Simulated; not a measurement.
# FeSnCu2S4, r2SCAN: a self-consistent calculation at fixed positions

Program: an electronic-structure code (development build), plane waves with its own PAW datasets. The cell is strained, with displaced atoms. It was generated, and needn't be a real material.

## Input

Lengths are in Å, energies in eV and positions fractional. Keys for the starting density, mixing and convergence are left out.

```yaml
crystal:
  lattice:
    - [-0.001631, 5.349453, 0.009837]
    - [5.353515, -0.001631, -0.016865]
    - [2.692506, 2.664249, -5.261271]
  atoms:
    - { symbol: Fe, position: [0.00153, 0.032664, 0.971449] }
    - { symbol: Sn, position: [0.54791, 0.507848, 0.995436] }
    - { symbol: Cu, position: [0.285637, 0.740521, 0.504934] }
    - { symbol: Cu, position: [0.761735, 0.24212, 0.487633] }
    - { symbol: S, position: [0.343899, 0.338784, 0.738601] }
    - { symbol: S, position: [0.637858, 0.161535, 0.26401] }
    - { symbol: S, position: [0.83656, 0.881468, 0.75412] }
    - { symbol: S, position: [0.125725, 0.612143, 0.272746] }
kpoints:
  mp_grid: { grid: [4, 4, 4], shift: [0.5, 0.0, 0.0] }
magnetization:
  spin_polarized: true
scf:
  occupations: { method: fermi_dirac }
hamiltonian:
  pseudopotentials: { kind: paw }
  xc: r2scan
basis:
  ecutwfc: 500
```

## Result

- Free energy: -27410.8120 eV per cell, -3426.3515 eV per atom (its zero depends on the PAW datasets)
- Energy extrapolated to zero smearing: -27410.8011 eV per cell
- Valence electrons: 92
- k-points at the start of the run: 32
- Spin: collinear
- Total spin moment of the cell: about 4.0 μB

Electrons near each atom are the smooth valence density's integral over a sphere (radii in Å: Fe 1.40, Sn 1.40, Cu 1.40, S 1.32). The spheres may overlap, only waves up to 11 Å⁻¹ are summed, and the values aren't ionic charges. The spin moments are the program's own, from other spheres that don't overlap.

| Atom | Electrons | Spin moment, μB |
|---|---|---|
| Fe 1 | 15.70 | 2.96 |
| Sn 2 | 12.82 | 0.00 |
| Cu 3 | 18.68 | 0.09 |
| Cu 4 | 19.23 | 0.08 |
| S 5 | 5.72 | 0.07 |
| S 6 | 5.88 | 0.04 |
| S 7 | 5.86 | 0.04 |
| S 8 | 5.45 | 0.07 |

Long-wave Fourier components of the smooth valence density, as the integral over the cell of the density times exp(-iG·r), in electrons:

| h k l | d, Å | Re | Im |
|---|---|---|---|
| 0 0 1 | 5.258 | -10.6 | 2.04 |
| 0 1 1 | 4.783 | 1.60 | 1.90 |
| 1 0 0 | 4.775 | 0.95 | 3.67 |
| 1 0 1 | 4.761 | 7.58 | 4.74 |
| 0 1 0 | 4.759 | 2.29 | -3.89 |
| 1 -1 0 | 3.785 | -9.50 | 7.18 |
| 1 1 1 | 3.783 | -9.60 | -5.28 |
| 1 -1 -1 | 3.082 | 49.6 | -19.7 |
| 1 1 2 | 3.073 | 48.3 | -12.3 |
| 1 1 0 | 3.068 | 47.1 | 2.51 |
| 1 -1 1 | 3.062 | 47.0 | 8.02 |
| 0 1 2 | 2.941 | 5.57 | 2.93 |
| 1 0 -1 | 2.937 | 4.03 | 0.85 |
| 1 0 2 | 2.927 | -2.70 | 6.50 |

This state isn't known to be the ground state.
